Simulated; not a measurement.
# Ba2F2Zn2Sb2, r2SCAN: a self-consistent calculation at fixed positions

Program: an electronic-structure code (development build), plane waves with its own PAW datasets. The cell is strained, with displaced atoms. It was generated, and needn't be a real material.

## Input

Lengths are in Å, energies in eV and positions fractional. Keys for the starting density, mixing and convergence are left out.

```yaml
crystal:
  lattice:
    - [4.47935, 0.045957, 0.034003]
    - [0.045957, 4.493078, 0.00114]
    - [0.074919, 0.002513, 10.17043]
  atoms:
    - { symbol: Ba, position: [0.797023, 0.712014, 0.33549] }
    - { symbol: Ba, position: [0.256682, 0.215296, 0.660717] }
    - { symbol: F, position: [0.245632, 0.787132, 0.495701] }
    - { symbol: F, position: [0.756263, 0.290762, 0.527874] }
    - { symbol: Zn, position: [0.245082, 0.774793, 0.018533] }
    - { symbol: Zn, position: [0.693208, 0.273984, 0.020893] }
    - { symbol: Sb, position: [0.321518, 0.22479, 0.172764] }
    - { symbol: Sb, position: [0.762912, 0.822996, 0.83892] }
kpoints:
  mp_grid: { grid: [4, 4, 2], shift: [0.0, 0.0, 0.0] }
magnetization:
  spin_polarized: false
scf:
  occupations: { method: fermi_dirac, width: 0.0551 }
  lower_state_search: "off"
hamiltonian:
  pseudopotentials: { kind: paw }
  xc: r2scan
basis:
  ecutwfc: 500
```

## Result

- Free energy: -33206.7608 eV per cell, -4150.8451 eV per atom (its zero depends on the PAW datasets)
- Energy extrapolated to zero smearing: -33206.7608 eV per cell
- Valence electrons: 88
- k-points at the start of the run: 20
- Spin: not polarised

Electrons near each atom are the smooth valence density's integral over a sphere (radii in Å: Ba 1.40, F 0.96, Zn 1.40, Sb 1.40). The spheres may overlap, only waves up to 11 Å⁻¹ are summed, and the values aren't ionic charges.

| Atom | Electrons |
|---|---|
| Ba 1 | 7.32 |
| Ba 2 | 7.34 |
| F 3 | 6.71 |
| F 4 | 6.71 |
| Zn 5 | 11.10 |
| Zn 6 | 11.31 |
| Sb 7 | 13.40 |
| Sb 8 | 13.17 |

Long-wave Fourier components of the smooth valence density, as its integral over the cell times exp(-iG·r), in electrons:

| h k l | d, Å | Re | Im |
|---|---|---|---|
| 0 0 1 | 10.170 | 14.1 | -2.43 |
| 0 0 2 | 5.085 | 14.6 | -6.22 |
| 0 1 0 | 4.492 | 6.80 | -1.09 |
| 1 0 0 | 4.478 | -5.43 | 0.22 |
| 1 0 1 | 4.121 | -16.6 | 4.92 |
| 0 1 1 | 4.110 | -4.64 | 4.59 |
| 0 1 -1 | 4.109 | 11.9 | -4.20 |
| 1 0 -1 | 4.076 | 4.72 | -3.09 |
| 0 0 3 | 3.390 | -5.53 | -1.52 |
| 1 0 2 | 3.386 | -21.7 | 5.79 |
| 0 1 2 | 3.367 | -28.2 | 3.50 |
| 0 1 -2 | 3.366 | 22.8 | 0.35 |
| 1 0 -2 | 3.336 | 19.7 | -6.38 |
| 1 1 0 | 3.205 | 3.63 | 4.98 |

This state isn't known to be the ground state.
